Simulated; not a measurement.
# RuPb3, PBE: a self-consistent calculation at fixed positions

Program: an electronic-structure code (development build), plane waves with its own PAW datasets. The cell is a known structure type with other elements put in, at an estimated volume. It was generated, and needn't be a real material.

## Input

Lengths are in Å, energies in eV and positions fractional. Keys for the starting density, mixing and convergence are left out.

```yaml
crystal:
  lattice:
    - [4.605748, 0.0, 0.0]
    - [0.0, 4.605748, 0.0]
    - [0.0, 0.0, 4.605748]
  atoms:
    - { symbol: Ru, position: [0.0, 0.0, 0.0] }
    - { symbol: Pb, position: [0.0, 0.5, 0.5] }
    - { symbol: Pb, position: [0.5, 0.0, 0.5] }
    - { symbol: Pb, position: [0.5, 0.5, 0.0] }
kpoints:
  mp_grid: { grid: [4, 4, 4], shift: [0.0, 0.0, 0.0] }
magnetization:
  spin_polarized: false
scf:
  occupations: { method: fermi_dirac, width: 0.0601 }
  lower_state_search: "off"
hamiltonian:
  pseudopotentials: { kind: paw }
  xc: pbe
basis:
  ecutwfc: 420
```

## Result

- Free energy: -41595.1811 eV per cell, -10398.7953 eV per atom (its zero depends on the PAW datasets)
- Energy extrapolated to zero smearing: -41595.1495 eV per cell
- Valence electrons: 58
- k-points at the start of the run: 10
- Spin: not polarised

Electrons near each atom are the smooth valence density's integral over a sphere (radii in Å: Ru 1.40, Pb 1.40). The spheres may overlap, only waves up to 11 Å⁻¹ are summed, and the values aren't ionic charges.

| Atom | Electrons |
|---|---|
| Ru 1 | 14.78 |
| Pb 2 | 12.04 |
| Pb 3 | 12.04 |
| Pb 4 | 12.04 |

Long-wave Fourier components of the smooth valence density, as its integral over the cell times exp(-iG·r), in electrons:

| h k l | d, Å | Re | Im |
|---|---|---|---|
| 0 0 1 | 4.606 | 2.43 | 0.00 |
| 0 1 0 | 4.606 | 2.43 | 0.00 |
| 1 0 0 | 4.606 | 2.43 | 0.00 |
| 0 1 1 | 3.257 | 2.28 | 0.00 |
| 0 1 -1 | 3.257 | 2.28 | 0.00 |
| 1 0 1 | 3.257 | 2.28 | 0.00 |
| 1 0 -1 | 3.257 | 2.28 | 0.00 |
| 1 1 0 | 3.257 | 2.28 | 0.00 |
| 1 -1 0 | 3.257 | 2.28 | 0.00 |
| 1 1 1 | 2.659 | 28.1 | 0.00 |
| 1 1 -1 | 2.659 | 28.1 | 0.00 |
| 1 -1 1 | 2.659 | 28.1 | 0.00 |
| 1 -1 -1 | 2.659 | 28.1 | 0.00 |
| 0 0 2 | 2.303 | 23.3 | 0.00 |

This state isn't known to be the ground state.
